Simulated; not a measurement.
# La2Si4Al2, a composed functional: a self-consistent calculation at fixed positions

Program: an electronic-structure code (development build), plane waves with its own PAW datasets. The cell is strained, with displaced atoms. It was generated, and needn't be a real material.

## Input

Lengths are in Å, energies in eV and positions fractional. Keys for the starting density, mixing and convergence are left out.

```yaml
crystal:
  lattice:
    - [2.010742, 3.56471, -0.005399]
    - [-2.193575, 3.670269, 0.075016]
    - [-0.219185, 0.109554, 11.328732]
  atoms:
    - { symbol: La, position: [0.980831, 0.992845, 0.190332] }
    - { symbol: La, position: [0.993308, 0.045382, 0.816687] }
    - { symbol: Si, position: [0.32743, 0.32309, 0.998132] }
    - { symbol: Si, position: [0.650576, 0.689812, 0.012635] }
    - { symbol: Si, position: [0.351358, 0.314793, 0.342812] }
    - { symbol: Si, position: [0.645884, 0.673052, 0.642527] }
    - { symbol: Al, position: [0.346961, 0.295478, 0.591233] }
    - { symbol: Al, position: [0.635888, 0.664468, 0.419935] }
kpoints:
  mp_grid: { grid: [5, 5, 2], shift: [0.5, 0.5, 0.5] }
magnetization:
  spin_polarized: false
scf:
  occupations: { method: fermi_dirac }
  lower_state_search: "off"
hamiltonian:
  pseudopotentials: { kind: paw }
  xc: { exchange: { rpw86: 0.38, pbe: 0.62 }, correlation: pbesol }
basis:
  ecutwfc: 420
```

## Result

- Free energy: -16225.9049 eV per cell, -2028.2381 eV per atom (its zero depends on the PAW datasets)
- Energy extrapolated to zero smearing: -16225.8587 eV per cell
- Valence electrons: 44
- k-points at the start of the run: 25
- Spin: not polarised

Electrons near each atom are the smooth valence density's integral over a sphere (radii in Å: La 1.40, Si 1.40, Al 1.40). The spheres may overlap, only waves up to 11 Å⁻¹ are summed, and the values aren't ionic charges.

| Atom | Electrons |
|---|---|
| La 1 | 8.31 |
| La 2 | 8.27 |
| Si 3 | 3.51 |
| Si 4 | 3.51 |
| Si 5 | 3.48 |
| Si 6 | 3.55 |
| Al 7 | 2.15 |
| Al 8 | 2.12 |

Long-wave Fourier components of the smooth valence density, as the integral over the cell of the density times exp(-iG·r), in electrons:

| h k l | d, Å | Re | Im |
|---|---|---|---|
| 0 0 1 | 11.321 | 6.25 | -0.47 |
| 0 0 2 | 5.660 | -5.49 | -0.19 |
| 0 0 3 | 3.774 | -3.19 | 0.84 |
| 0 1 0 | 3.711 | 6.89 | -1.41 |
| 1 1 0 | 3.614 | 5.92 | -0.70 |
| 0 1 1 | 3.572 | 4.17 | -0.74 |
| 1 0 0 | 3.554 | 5.38 | 0.66 |
| 0 1 -1 | 3.483 | 3.90 | -0.28 |
| 1 1 1 | 3.460 | 6.90 | -0.06 |
| 1 1 -1 | 3.425 | 0.19 | 0.18 |
| 1 0 -1 | 3.413 | 4.97 | 0.07 |
| 1 0 1 | 3.369 | 3.16 | 0.14 |
| 0 1 2 | 3.166 | -4.31 | 1.18 |
| 1 1 2 | 3.071 | -7.10 | 0.27 |

This state isn't known to be the ground state.
